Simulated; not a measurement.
# Be2Li2P2, PBE: a self-consistent calculation at fixed positions

Program: an electronic-structure code (development build), plane waves with its own PAW datasets. The cell is strained, with displaced atoms. It was generated, and needn't be a real material.

## Input

Lengths are in Å, energies in eV and positions fractional. Keys for the starting density, mixing and convergence are left out.

```yaml
crystal:
  lattice:
    - [3.630267, -0.025727, 0.022652]
    - [-0.025727, 3.80522, -0.057036]
    - [0.037776, -0.095118, 6.064008]
  atoms:
    - { symbol: Be, position: [0.007308, 0.983849, 0.995102] }
    - { symbol: Be, position: [0.503641, 0.504169, 0.996869] }
    - { symbol: Li, position: [0.486356, 0.01108, 0.668485] }
    - { symbol: Li, position: [0.986733, 0.497478, 0.349331] }
    - { symbol: P, position: [0.48943, 0.001576, 0.216215] }
    - { symbol: P, position: [0.001893, 0.491717, 0.776689] }
kpoints:
  mp_grid: { grid: [5, 5, 3], shift: [0.5, 0.5, 0.0] }
magnetization:
  spin_polarized: false
scf:
  occupations: { method: methfessel_paxton, width: 0.2413 }
  lower_state_search: "off"
hamiltonian:
  pseudopotentials: { kind: paw }
  xc: pbe
basis:
  ecutwfc: 420
```

## Result

- Free energy: -2109.6938 eV per cell, -351.6156 eV per atom (its zero depends on the PAW datasets)
- Energy extrapolated to zero smearing: -2109.6938 eV per cell
- Valence electrons: 20
- k-points at the start of the run: 38
- Spin: not polarised

Electrons near each atom are the smooth valence density's integral over a sphere (radii in Å: Be 1.31, Li 1.40, P 1.39). The spheres may overlap, only waves up to 11 Å⁻¹ are summed, and the values aren't ionic charges.

| Atom | Electrons |
|---|---|
| Be 1 | 2.05 |
| Be 2 | 2.05 |
| Li 3 | 2.71 |
| Li 4 | 2.67 |
| P 5 | 4.65 |
| P 6 | 4.68 |

Long-wave Fourier components of the smooth valence density, as the integral over the cell of the density times exp(-iG·r), in electrons:

| h k l | d, Å | Re | Im |
|---|---|---|---|
| 0 0 1 | 6.062 | 1.71 | 0.26 |
| 0 1 0 | 3.804 | 0.00 | -0.24 |
| 1 0 0 | 3.630 | 0.01 | -0.24 |
| 0 1 -1 | 3.267 | 0.10 | 1.25 |
| 0 1 1 | 3.178 | 0.46 | -0.75 |
| 1 0 1 | 3.131 | -0.11 | 0.74 |
| 1 0 -1 | 3.098 | -0.44 | -0.78 |
| 0 0 2 | 3.031 | -3.90 | 0.07 |
| 1 -1 0 | 2.644 | -5.31 | -0.47 |
| 1 1 0 | 2.608 | -5.20 | -0.33 |
| 1 -1 1 | 2.451 | 1.93 | 0.05 |
| 1 1 -1 | 2.407 | 2.02 | 0.19 |
| 0 1 -2 | 2.406 | -0.24 | 3.87 |
| 1 -1 -1 | 2.397 | 1.85 | 0.22 |

This state isn't known to be the ground state.
